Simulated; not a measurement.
# La3Br3Ga, PBE: a self-consistent calculation at fixed positions

Program: an electronic-structure code (development build), plane waves with its own PAW datasets. The cell is strained, with displaced atoms. It was generated, and needn't be a real material.

## Input

Lengths are in Å, energies in eV and positions fractional. Keys for the starting density, mixing and convergence are left out.

```yaml
crystal:
  lattice:
    - [6.132682, 0.020029, -0.031358]
    - [0.020029, 6.179076, -0.025223]
    - [-0.031358, -0.025223, 6.125649]
  atoms:
    - { symbol: La, position: [0.504071, 0.497008, 0.993579] }
    - { symbol: La, position: [0.01781, 0.526304, 0.511266] }
    - { symbol: La, position: [0.501045, 0.012737, 0.510616] }
    - { symbol: Br, position: [0.493936, 0.008114, 0.991867] }
    - { symbol: Br, position: [0.971414, 0.541872, 0.98738] }
    - { symbol: Br, position: [0.007744, 0.003464, 0.47897] }
    - { symbol: Ga, position: [0.508424, 0.488708, 0.489398] }
kpoints:
  mp_grid: { grid: [3, 3, 3], shift: [0.5, 0.5, 0.0] }
magnetization:
  spin_polarized: false
scf:
  occupations: { method: cold, width: 0.0877 }
  lower_state_search: "off"
hamiltonian:
  pseudopotentials: { kind: paw }
  xc: pbe
basis:
  ecutwfc: 420
```

## Result

- Free energy: -30892.3875 eV per cell, -4413.1982 eV per atom (its zero depends on the PAW datasets)
- Energy extrapolated to zero smearing: -30892.3877 eV per cell
- Valence electrons: 67
- k-points at the start of the run: 14
- Spin: not polarised

Electrons near each atom are the smooth valence density's integral over a sphere (radii in Å: La 1.40, Br 1.40, Ga 1.40). The spheres may overlap, only waves up to 11 Å⁻¹ are summed, and the values aren't ionic charges.

| Atom | Electrons |
|---|---|
| La 1 | 8.21 |
| La 2 | 8.21 |
| La 3 | 8.20 |
| Br 4 | 6.15 |
| Br 5 | 6.16 |
| Br 6 | 6.14 |
| Ga 7 | 12.11 |

Long-wave Fourier components of the smooth valence density, as its integral over the cell times exp(-iG·r), in electrons:

| h k l | d, Å | Re | Im |
|---|---|---|---|
| 0 1 0 | 6.179 | -14.3 | 0.77 |
| 1 0 0 | 6.132 | -14.8 | 0.49 |
| 0 0 1 | 6.125 | -14.5 | 0.69 |
| 0 1 -1 | 4.368 | 0.21 | 1.46 |
| 1 1 0 | 4.367 | 0.23 | 2.61 |
| 1 0 -1 | 4.356 | -0.06 | 1.18 |
| 1 -1 0 | 4.339 | 0.40 | -4.99 |
| 0 1 1 | 4.332 | -0.10 | 0.85 |
| 1 0 1 | 4.312 | 0.00 | 1.15 |
| 1 1 -1 | 3.578 | -5.69 | 0.68 |
| 1 -1 -1 | 3.543 | -5.35 | 1.96 |
| 1 -1 1 | 3.538 | -5.14 | -2.28 |
| 1 1 1 | 3.534 | -6.05 | -3.60 |
| 0 2 0 | 3.089 | 30.0 | -2.49 |

This state isn't known to be the ground state.
